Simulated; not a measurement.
# Ti4S4C4N4, PBE: a self-consistent calculation at fixed positions

Program: an electronic-structure code (development build), plane waves with its own PAW datasets. The cell is a known structure type with other elements put in, then strained and with its atoms displaced. It was generated, and needn't be a real material.

## Input

Lengths are in Å, energies in eV and positions fractional. Keys for the starting density, mixing and convergence are left out.

```yaml
crystal:
  lattice:
    - [13.083061, -0.001138, 0.00417]
    - [-0.000348, 4.002165, 0.000234]
    - [0.001764, 0.000324, 5.536506]
  atoms:
    - { symbol: Ti, position: [0.398139, 0.226062, 0.931452] }
    - { symbol: Ti, position: [0.114539, 0.747098, 0.418291] }
    - { symbol: Ti, position: [0.89446, 0.245684, 0.557562] }
    - { symbol: Ti, position: [0.606687, 0.781503, 0.069338] }
    - { symbol: S, position: [0.184846, 0.258415, 0.128629] }
    - { symbol: S, position: [0.322437, 0.762836, 0.632736] }
    - { symbol: S, position: [0.68508, 0.21545, 0.393914] }
    - { symbol: S, position: [0.81747, 0.756711, 0.87679] }
    - { symbol: C, position: [0.115086, 0.274054, 0.880079] }
    - { symbol: C, position: [0.380513, 0.758464, 0.385507] }
    - { symbol: C, position: [0.617216, 0.272693, 0.611896] }
    - { symbol: C, position: [0.883256, 0.748176, 0.120982] }
    - { symbol: "N", position: [0.06009, 0.247159, 0.7303] }
    - { symbol: "N", position: [0.43422, 0.772395, 0.213705] }
    - { symbol: "N", position: [0.55702, 0.241258, 0.784543] }
    - { symbol: "N", position: [0.93385, 0.73982, 0.293201] }
kpoints:
  mp_grid: { grid: [2, 5, 3], shift: [0.5, 0.5, 0.0] }
magnetization:
  spin_polarized: false
scf:
  occupations: { method: fermi_dirac }
  lower_state_search: "off"
hamiltonian:
  pseudopotentials: { kind: paw }
  xc: pbe
basis:
  ecutwfc: 420
```

## Result

- Free energy: -16139.5325 eV per cell, -1008.7208 eV per atom (its zero depends on the PAW datasets)
- Energy extrapolated to zero smearing: -16139.2374 eV per cell
- Valence electrons: 108
- k-points at the start of the run: 15
- Spin: not polarised

Electrons near each atom are the smooth valence density's integral over a sphere (radii in Å: Ti 1.40, S 1.32, C 1.06, N 1.02). The spheres may overlap, only waves up to 11 Å⁻¹ are summed, and the values aren't ionic charges.

| Atom | Electrons |
|---|---|
| Ti 1 | 10.57 |
| Ti 2 | 10.50 |
| Ti 3 | 10.52 |
| Ti 4 | 10.49 |
| S 5 | 5.69 |
| S 6 | 5.85 |
| S 7 | 5.96 |
| S 8 | 5.75 |
| C 9 | 5.13 |
| C 10 | 4.97 |
| C 11 | 4.86 |
| C 12 | 4.97 |
| N 13 | 5.50 |
| N 14 | 5.33 |
| N 15 | 5.20 |
| N 16 | 5.38 |

Long-wave Fourier components of the smooth valence density, as its integral over the cell times exp(-iG·r), in electrons:

| h k l | d, Å | Re | Im |
|---|---|---|---|
| 1 0 0 | 13.083 | -0.67 | -0.23 |
| 2 0 0 | 6.542 | 10.6 | 0.63 |
| 0 0 1 | 5.537 | -0.17 | -0.87 |
| 1 0 1 | 5.100 | -19.1 | -1.86 |
| 1 0 -1 | 5.098 | -18.2 | 0.63 |
| 3 0 0 | 4.361 | -1.74 | -0.03 |
| 2 0 1 | 4.227 | -2.56 | 0.58 |
| 2 0 -1 | 4.225 | 5.50 | -1.69 |
| 0 1 0 | 4.002 | 4.11 | -0.02 |
| 1 -1 0 | 3.827 | -4.36 | 1.05 |
| 1 1 0 | 3.827 | -3.26 | 0.74 |
| 3 0 1 | 3.427 | -1.07 | -0.49 |
| 3 0 -1 | 3.425 | -2.89 | -2.70 |
| 2 -1 0 | 3.414 | -0.47 | 2.57 |

This state isn't known to be the ground state.
